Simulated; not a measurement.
# Ru4Tb2Si4, PBE: a self-consistent calculation at fixed positions

Program: an electronic-structure code (development build), plane waves with its own PAW datasets. The cell matches entry 1538172 of the Crystallography Open Database, at 1.035 times its volume per atom.

## Input

Lengths are in Å, energies in eV and positions fractional. Keys for the starting density, mixing and convergence are left out.

```yaml
crystal:
  lattice:
    - [0.0, 4.20453095, 0.0]
    - [2.10226547, -2.10226547, 4.84219116]
    - [-4.20453095, 0.0, 9.68438232]
  atoms:
    - { symbol: Ru, position: [0.125, 0.25, 0.625], spin: 2.0 }
    - { symbol: Ru, position: [0.625, 0.25, 0.125], spin: -2.0 }
    - { symbol: Ru, position: [0.375, 0.75, 0.875], spin: 2.0 }
    - { symbol: Ru, position: [0.875, 0.75, 0.375], spin: -2.0 }
    - { symbol: Tb, position: [0.0, 0.0, 0.0], spin: 6.0 }
    - { symbol: Tb, position: [0.5, 0.0, 0.5], spin: -6.0 }
    - { symbol: Si, position: [0.1855, 0.371, 0.1855] }
    - { symbol: Si, position: [0.6855, 0.371, 0.6855] }
    - { symbol: Si, position: [0.3145, 0.629, 0.3145] }
    - { symbol: Si, position: [0.8145, 0.629, 0.8145] }
kpoints:
  mp_grid: { grid: [5, 5, 3], shift: [0.0, 0.5, 0.0] }
magnetization:
  spin_polarized: true
scf:
  occupations: { method: fermi_dirac }
hamiltonian:
  pseudopotentials: { kind: paw }
  xc: pbe
basis:
  ecutwfc: 420
```

## Result

- Free energy: -45954.3446 eV per cell, -4595.4345 eV per atom (its zero depends on the PAW datasets)
- Energy extrapolated to zero smearing: -45954.0975 eV per cell
- Valence electrons: 118
- k-points at the start of the run: 24
- Spin: collinear
- Total spin moment of the cell: about 0.0 μB

Electrons near each atom are the smooth valence density's integral over a sphere (radii in Å: Ru 1.40, Tb 1.40, Si 1.40). The spheres may overlap, only waves up to 11 Å⁻¹ are summed, and the values aren't ionic charges. The spin moments are the program's own, from other spheres that don't overlap.

| Atom | Electrons | Spin moment, μB |
|---|---|---|
| Ru 1 | 15.39 | 0.00 |
| Ru 2 | 15.39 | 0.00 |
| Ru 3 | 15.39 | 0.00 |
| Ru 4 | 15.39 | 0.00 |
| Tb 5 | 16.69 | 5.89 |
| Tb 6 | 16.69 | -5.89 |
| Si 7 | 3.88 | 0.00 |
| Si 8 | 3.88 | 0.00 |
| Si 9 | 3.88 | 0.00 |
| Si 10 | 3.88 | 0.00 |

Long-wave Fourier components of the smooth valence density, as its integral over the cell times exp(-iG·r), in electrons:

| h k l | d, Å | Re | Im |
|---|---|---|---|
| 0 1 2 | 4.842 | -22.6 | 0.00 |
| 1 0 1 | 3.857 | 22.1 | 0.00 |
| 1 -1 -1 | 3.857 | 22.1 | 0.00 |
| 0 0 2 | 3.857 | 22.0 | 0.00 |
| 0 1 0 | 3.857 | 22.1 | 0.00 |
| 1 0 -1 | 2.973 | -11.3 | 0.00 |
| 1 -1 1 | 2.973 | -11.3 | 0.00 |
| 1 -2 -3 | 2.561 | 22.0 | 0.00 |
| 1 1 3 | 2.561 | 22.0 | 0.00 |
| 0 1 4 | 2.561 | 22.0 | 0.00 |
| 0 2 2 | 2.561 | 22.0 | 0.00 |
| 1 -1 -3 | 2.534 | 52.0 | 0.00 |
| 1 0 3 | 2.534 | 52.0 | 0.00 |
| 1 1 1 | 2.534 | 52.0 | 0.00 |

This state isn't known to be the ground state. An open f shell has many self-consistent states, and a run often ends in a higher one.
